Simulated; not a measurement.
# Br2Rb2F8, r2SCAN: a self-consistent calculation at fixed positions

Program: an electronic-structure code (development build), plane waves with its own PAW datasets. The cell matches entry 1556408 of the Crystallography Open Database, at 1.032 times its volume per atom.

## Input

Lengths are in Å, energies in eV and positions fractional. Keys for the starting density, mixing and convergence are left out.

```yaml
crystal:
  lattice:
    - [0.0, 6.365243, 0.0]
    - [6.365243, 0.0, 0.0]
    - [3.182621, 3.182621, -5.793148]
  atoms:
    - { symbol: Br, position: [0.5, 0.0, 0.0] }
    - { symbol: Br, position: [0.0, 0.5, 0.0] }
    - { symbol: Rb, position: [0.25, 0.25, 0.5] }
    - { symbol: Rb, position: [0.75, 0.75, 0.5] }
    - { symbol: F, position: [0.7667, 0.2667, 0.7668] }
    - { symbol: F, position: [0.2667, 0.4665, 0.7668] }
    - { symbol: F, position: [0.4665, 0.9665, 0.7668] }
    - { symbol: F, position: [0.9665, 0.7667, 0.7668] }
    - { symbol: F, position: [0.7333, 0.5335, 0.2332] }
    - { symbol: F, position: [0.2333, 0.7333, 0.2332] }
    - { symbol: F, position: [0.0335, 0.2333, 0.2332] }
    - { symbol: F, position: [0.5335, 0.0335, 0.2332] }
kpoints:
  mp_grid: { grid: [3, 3, 3], shift: [0.0, 0.0, 0.0] }
magnetization:
  spin_polarized: false
scf:
  occupations: { method: gaussian, width: 0.0234 }
  lower_state_search: "off"
hamiltonian:
  pseudopotentials: { kind: paw }
  xc: r2scan
basis:
  ecutwfc: 500
```

## Result

- Free energy: -18617.4253 eV per cell, -1551.4521 eV per atom (its zero depends on the PAW datasets)
- Energy extrapolated to zero smearing: -18617.4253 eV per cell
- Valence electrons: 88
- k-points at the start of the run: 6
- Spin: not polarised

Electrons near each atom are the smooth valence density's integral over a sphere (radii in Å: Br 1.40, Rb 1.40, F 0.96). The spheres may overlap, only waves up to 11 Å⁻¹ are summed, and the values aren't ionic charges.

| Atom | Electrons |
|---|---|
| Br 1 | 6.56 |
| Br 2 | 6.56 |
| Rb 3 | 7.47 |
| Rb 4 | 7.47 |
| F 5 | 6.69 |
| F 6 | 6.69 |
| F 7 | 6.69 |
| F 8 | 6.69 |
| F 9 | 6.69 |
| F 10 | 6.69 |
| F 11 | 6.69 |
| F 12 | 6.69 |

Long-wave Fourier components of the smooth valence density, as its integral over the cell times exp(-iG·r), in electrons:

| h k l | d, Å | Re | Im |
|---|---|---|---|
| 0 0 1 | 5.793 | 1.93 | 0.00 |
| 1 -1 0 | 4.501 | -13.9 | 0.00 |
| 1 1 1 | 4.501 | -13.9 | 0.00 |
| 1 1 0 | 3.554 | -18.4 | 0.00 |
| 1 -1 1 | 3.554 | -18.4 | 0.00 |
| 1 -1 -1 | 3.554 | -18.4 | 0.00 |
| 1 1 2 | 3.554 | -18.4 | 0.00 |
| 0 2 1 | 3.183 | 0.52 | 0.00 |
| 2 0 1 | 3.183 | 0.52 | 0.00 |
| 0 0 2 | 2.897 | -29.0 | 0.00 |
| 0 2 0 | 2.789 | -4.80 | 0.00 |
| 0 2 2 | 2.789 | -4.80 | 0.00 |
| 2 0 0 | 2.789 | -4.80 | 0.00 |
| 2 0 2 | 2.789 | -4.80 | 0.00 |

This state isn't known to be the ground state.
